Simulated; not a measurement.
# Ni3Ti, PBE with spin-orbit coupling: a self-consistent calculation at fixed positions

Program: an electronic-structure code (development build), plane waves with its own PAW datasets. The cell is a known structure type with other elements put in, then strained and with its atoms displaced. It was generated, and needn't be a real material.

## Input

Lengths are in Å, energies in eV and positions fractional. Keys for the starting density, mixing and convergence are left out.

```yaml
crystal:
  lattice:
    - [3.674537, -0.000481, -0.019173]
    - [-0.000481, 3.693221, -0.011231]
    - [-0.019173, -0.011231, 3.605098]
  atoms:
    - { symbol: Ni, position: [0.069736, 0.44221, 0.494288], spin: 2, spin_axis: [-0.00532, -0.00312, 0.99998] }
    - { symbol: Ni, position: [0.54295, 0.033671, 0.46966], spin: 2, spin_axis: [-0.00532, -0.00312, 0.99998] }
    - { symbol: Ni, position: [0.503796, 0.510501, 0.990243], spin: 2, spin_axis: [-0.00532, -0.00312, 0.99998] }
    - { symbol: Ti, position: [0.033265, 0.971497, 0.962831], spin: 1, spin_axis: [-0.00532, -0.00312, 0.99998] }
kpoints:
  mp_grid: { grid: [5, 5, 5], shift: [0.0, 0.0, 0.0] }
magnetization:
  noncollinear: true
  spin_orbit: true
scf:
  occupations: { method: fermi_dirac }
hamiltonian:
  pseudopotentials: { kind: paw_fr }
  xc: pbe
basis:
  ecutwfc: 420
```

## Result

- Free energy: -20021.2193 eV per cell, -5005.3048 eV per atom (its zero depends on the PAW datasets)
- Energy extrapolated to zero smearing: -20021.1959 eV per cell
- Valence electrons: 66
- k-points at the start of the run: 125
- Spin: spinor wavefunctions, with every site's spin moment under 0.01 μB

Electrons near each atom are the smooth valence density's integral over a sphere (radii in Å: Ni 1.38, Ti 1.40). The spheres may overlap, only waves up to 11 Å⁻¹ are summed, and the values aren't ionic charges.

| Atom | Electrons |
|---|---|
| Ni 1 | 17.92 |
| Ni 2 | 17.89 |
| Ni 3 | 17.87 |
| Ti 4 | 11.19 |

Long-wave Fourier components of the smooth valence density, as its integral over the cell times exp(-iG·r), in electrons:

| h k l | d, Å | Re | Im |
|---|---|---|---|
| 0 1 0 | 3.693 | -5.89 | -5.92 |
| 1 0 0 | 3.674 | -7.48 | -3.74 |
| 0 0 1 | 3.605 | -6.41 | -0.48 |
| 1 -1 0 | 2.605 | -2.81 | 7.94 |
| 1 1 0 | 2.604 | -4.77 | 5.43 |
| 0 1 -1 | 2.588 | -5.77 | 10.2 |
| 1 0 -1 | 2.587 | -6.69 | -1.55 |
| 0 1 1 | 2.572 | -7.69 | 7.74 |
| 1 0 1 | 2.560 | -5.20 | 3.57 |
| 1 1 -1 | 2.123 | 35.2 | -11.0 |
| 1 -1 -1 | 2.115 | 32.9 | -14.0 |
| 1 -1 1 | 2.108 | 34.5 | -5.76 |
| 1 1 1 | 2.099 | 37.1 | -2.80 |
| 0 2 0 | 1.847 | 29.8 | 2.69 |

This state isn't known to be the ground state.
